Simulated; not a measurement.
# Eu4Si4Ge4, PBE: a self-consistent calculation at fixed positions

Program: an electronic-structure code (development build), plane waves with its own PAW datasets. The cell is a known structure type with other elements put in, then strained and with its atoms displaced. It was generated, and needn't be a real material.

## Input

Lengths are in Å, energies in eV and positions fractional. Keys for the starting density, mixing and convergence are left out.

```yaml
crystal:
  lattice:
    - [6.148551, -0.009797, 0.038785]
    - [-0.009725, 5.915707, 0.111886]
    - [-2.41395, 0.13186, 6.977843]
  atoms:
    - { symbol: Eu, position: [0.317509, 0.139309, 0.117248] }
    - { symbol: Eu, position: [0.186895, 0.635852, 0.392864] }
    - { symbol: Eu, position: [0.688369, 0.856619, 0.894842] }
    - { symbol: Eu, position: [0.807412, 0.361372, 0.612437] }
    - { symbol: Si, position: [0.919059, 0.100204, 0.305009] }
    - { symbol: Si, position: [0.558283, 0.606172, 0.187252] }
    - { symbol: Si, position: [0.085715, 0.901137, 0.677435] }
    - { symbol: Si, position: [0.428195, 0.391485, 0.823192] }
    - { symbol: Ge, position: [0.312523, 0.131674, 0.563329] }
    - { symbol: Ge, position: [0.1952, 0.627355, 0.952783] }
    - { symbol: Ge, position: [0.689058, 0.859673, 0.451912] }
    - { symbol: Ge, position: [0.820859, 0.36355, 0.049899] }
kpoints:
  mp_grid: { grid: [3, 3, 3], shift: [0.5, 0.5, 0.0] }
magnetization:
  spin_polarized: false
scf:
  occupations: { method: fermi_dirac }
  lower_state_search: "off"
hamiltonian:
  pseudopotentials: { kind: paw }
  xc: pbe
basis:
  ecutwfc: 420
```

## Result

- Free energy: -54767.0435 eV per cell, -4563.9203 eV per atom (its zero depends on the PAW datasets)
- Energy extrapolated to zero smearing: -54765.4047 eV per cell
- Valence electrons: 140
- k-points at the start of the run: 14
- Spin: not polarised

Electrons near each atom are the smooth valence density's integral over a sphere (radii in Å: Eu 1.40, Si 1.40, Ge 1.40). The spheres may overlap, only waves up to 11 Å⁻¹ are summed, and the values aren't ionic charges.

| Atom | Electrons |
|---|---|
| Eu 1 | 14.81 |
| Eu 2 | 14.80 |
| Eu 3 | 14.79 |
| Eu 4 | 14.78 |
| Si 5 | 3.46 |
| Si 6 | 3.47 |
| Si 7 | 3.52 |
| Si 8 | 3.47 |
| Ge 9 | 13.19 |
| Ge 10 | 13.17 |
| Ge 11 | 13.11 |
| Ge 12 | 13.13 |

Long-wave Fourier components of the smooth valence density, as its integral over the cell times exp(-iG·r), in electrons:

| h k l | d, Å | Re | Im |
|---|---|---|---|
| 0 0 1 | 6.989 | 0.38 | 0.23 |
| 0 1 0 | 5.913 | -0.87 | -0.03 |
| 1 0 0 | 5.823 | -0.88 | -0.34 |
| 1 0 -1 | 5.409 | 11.2 | 0.41 |
| 0 1 1 | 4.599 | -6.57 | -0.68 |
| 0 1 -1 | 4.433 | -7.76 | -0.85 |
| 1 1 0 | 4.168 | -17.8 | -0.23 |
| 1 -1 0 | 4.130 | -16.9 | 0.91 |
| 1 -1 -1 | 4.032 | -2.54 | 1.79 |
| 1 1 -1 | 3.951 | -0.31 | 0.03 |
| 1 0 1 | 3.900 | -12.2 | -0.43 |
| 1 0 -2 | 3.539 | 2.02 | 1.07 |
| 0 0 2 | 3.495 | 36.8 | -2.39 |
| 1 1 1 | 3.297 | 5.27 | 0.19 |

This state isn't known to be the ground state.
